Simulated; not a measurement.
# LaF3, HSE06: a self-consistent calculation at fixed positions

Program: an electronic-structure code (development build), plane waves with its own PAW datasets. The system is an isolated atom, molecule or cluster in a periodic box.

## Input

Lengths are in Å, energies in eV and positions fractional. Keys for the starting density, mixing and convergence are left out.

```yaml
crystal:
  lattice:
    - [16.462581, 0.0, 0.0]
    - [0.0, 16.462581, 0.0]
    - [0.0, 0.0, 16.462581]
  atoms:
    - { symbol: La, position: [0.5, 0.5, 0.5] }
    - { symbol: F, position: [0.650123424, 0.5, 0.5] }
    - { symbol: F, position: [0.424938288, 0.630010699, 0.5] }
    - { symbol: F, position: [0.424938288, 0.369989301, 0.5] }
kpoints:
  mp_grid: { grid: [1, 1, 1], shift: [0, 0, 0] }
magnetization:
  spin_polarized: false
scf:
  occupations: { method: fermi_dirac }
hamiltonian:
  pseudopotentials: { kind: paw }
  xc: hse06
basis:
  ecutwfc: 420
```

## Result

- Free energy: -8681.6334 eV per cell, -2170.4084 eV per atom (its zero depends on the PAW datasets)
- Valence electrons: 32
- k-points at the start of the run: 1
- Spin: not polarised

Electrons near each atom are the smooth valence density's integral over a sphere (radii in Å: La 1.40, F 0.96). The spheres may overlap, only waves up to 11 Å⁻¹ are summed, and the values aren't ionic charges.

| Atom | Electrons |
|---|---|
| La 1 | 7.90 |
| F 2 | 6.65 |
| F 3 | 6.65 |
| F 4 | 6.65 |

Long-wave Fourier components of the smooth valence density, as its integral over the cell times exp(-iG·r), in electrons:

| h k l | d, Å | Re | Im |
|---|---|---|---|
| 0 0 1 | 16.463 | -31.5 | 0.00 |
| 0 1 0 | 16.463 | -26.7 | 0.00 |
| 1 0 0 | 16.463 | -26.7 | -0.74 |
| 0 1 1 | 11.641 | 26.3 | 0.00 |
| 0 1 -1 | 11.641 | 26.3 | 0.00 |
| 1 0 1 | 11.641 | 26.3 | 0.73 |
| 1 0 -1 | 11.641 | 26.3 | 0.73 |
| 1 1 0 | 11.641 | 22.1 | -1.39 |
| 1 -1 0 | 11.641 | 22.1 | -1.39 |
| 1 1 1 | 9.505 | -21.7 | 1.37 |
| 1 1 -1 | 9.505 | -21.7 | 1.37 |
| 1 -1 1 | 9.505 | -21.7 | 1.37 |
| 1 -1 -1 | 9.505 | -21.7 | 1.37 |
| 0 0 2 | 8.231 | 30.1 | 0.00 |

This state isn't known to be the ground state.
